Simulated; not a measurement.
# Hg6Cl4S4, PBE: a self-consistent calculation at fixed positions

Program: an electronic-structure code (development build), plane waves with its own PAW datasets. The cell is a crystal's, with a point defect. It was generated, and needn't be a real material.

## Input

Lengths are in Å, energies in eV and positions fractional. Keys for the starting density, mixing and convergence are left out.

```yaml
crystal:
  lattice:
    - [-4.487835, 4.487813, 4.509771]
    - [4.488433, -4.471673, 4.494229]
    - [4.47098, 4.454818, -4.493631]
  atoms:
    - { symbol: Hg, position: [0.046308, 0.063744, 0.044535] }
    - { symbol: Cl, position: [0.505308, 0.022054, 0.486953] }
    - { symbol: Cl, position: [0.453861, 0.496112, 0.994078] }
    - { symbol: Cl, position: [0.989703, 0.43266, 0.486692] }
    - { symbol: S, position: [0.556975, 0.545767, 0.548089] }
    - { symbol: S, position: [0.491243, 0.053783, 0.005663] }
    - { symbol: S, position: [0.004049, 0.528695, 0.051255] }
    - { symbol: S, position: [0.002649, 0.959971, 0.489389] }
    - { symbol: Hg, position: [0.257863, 0.551817, 0.297736] }
    - { symbol: Hg, position: [0.766355, 0.960873, 0.199841] }
    - { symbol: Hg, position: [0.28875, 0.231937, 0.546352] }
    - { symbol: Hg, position: [0.226848, 0.762503, 0.946119] }
    - { symbol: Hg, position: [0.544918, 0.292516, 0.280564] }
    - { symbol: Cl, position: [0.94095, 0.187149, 0.746397] }
kpoints:
  mp_grid: { grid: [3, 3, 3], shift: [0.5, 0.5, 0.0] }
magnetization:
  spin_polarized: false
scf:
  occupations: { method: fermi_dirac }
  lower_state_search: "off"
hamiltonian:
  pseudopotentials: { kind: paw }
  xc: pbe
basis:
  ecutwfc: 420
```

## Result

- Free energy: -90807.4556 eV per cell, -6486.2468 eV per atom (its zero depends on the PAW datasets)
- Energy extrapolated to zero smearing: -90807.4506 eV per cell
- Valence electrons: 172
- k-points at the start of the run: 14
- Spin: not polarised

Electrons near each atom are the smooth valence density's integral over a sphere (radii in Å: Hg 1.40, Cl 1.28, S 1.32). The spheres may overlap, only waves up to 11 Å⁻¹ are summed, and the values aren't ionic charges.

| Atom | Electrons |
|---|---|
| Hg 1 | 18.55 |
| Cl 2 | 6.18 |
| Cl 3 | 6.15 |
| Cl 4 | 6.17 |
| S 5 | 5.35 |
| S 6 | 5.69 |
| S 7 | 5.38 |
| S 8 | 5.30 |
| Hg 9 | 18.76 |
| Hg 10 | 18.54 |
| Hg 11 | 18.59 |
| Hg 12 | 18.58 |
| Hg 13 | 18.95 |
| Cl 14 | 6.07 |

Long-wave Fourier components of the smooth valence density, as its integral over the cell times exp(-iG·r), in electrons:

| h k l | d, Å | Re | Im |
|---|---|---|---|
| 1 0 0 | 6.356 | -0.73 | -32.6 |
| 0 1 0 | 6.351 | 12.0 | -21.1 |
| 1 0 -1 | 6.351 | 8.89 | -12.5 |
| 1 -1 0 | 6.341 | 12.4 | 12.5 |
| 0 1 -1 | 6.334 | 24.2 | 27.2 |
| 0 0 1 | 6.317 | 7.48 | -40.4 |
| 1 1 -1 | 4.502 | -5.53 | 1.36 |
| 1 -1 -1 | 4.480 | -22.0 | 8.48 |
| 1 -1 1 | 4.471 | 0.12 | 3.38 |
| 2 0 -1 | 3.675 | 12.3 | -16.9 |
| 1 1 0 | 3.671 | 20.1 | 30.7 |
| 0 2 -1 | 3.667 | 3.90 | 19.9 |
| 2 -1 -1 | 3.666 | -12.9 | 31.4 |
| 2 -1 0 | 3.665 | 0.97 | 27.0 |

This state isn't known to be the ground state.
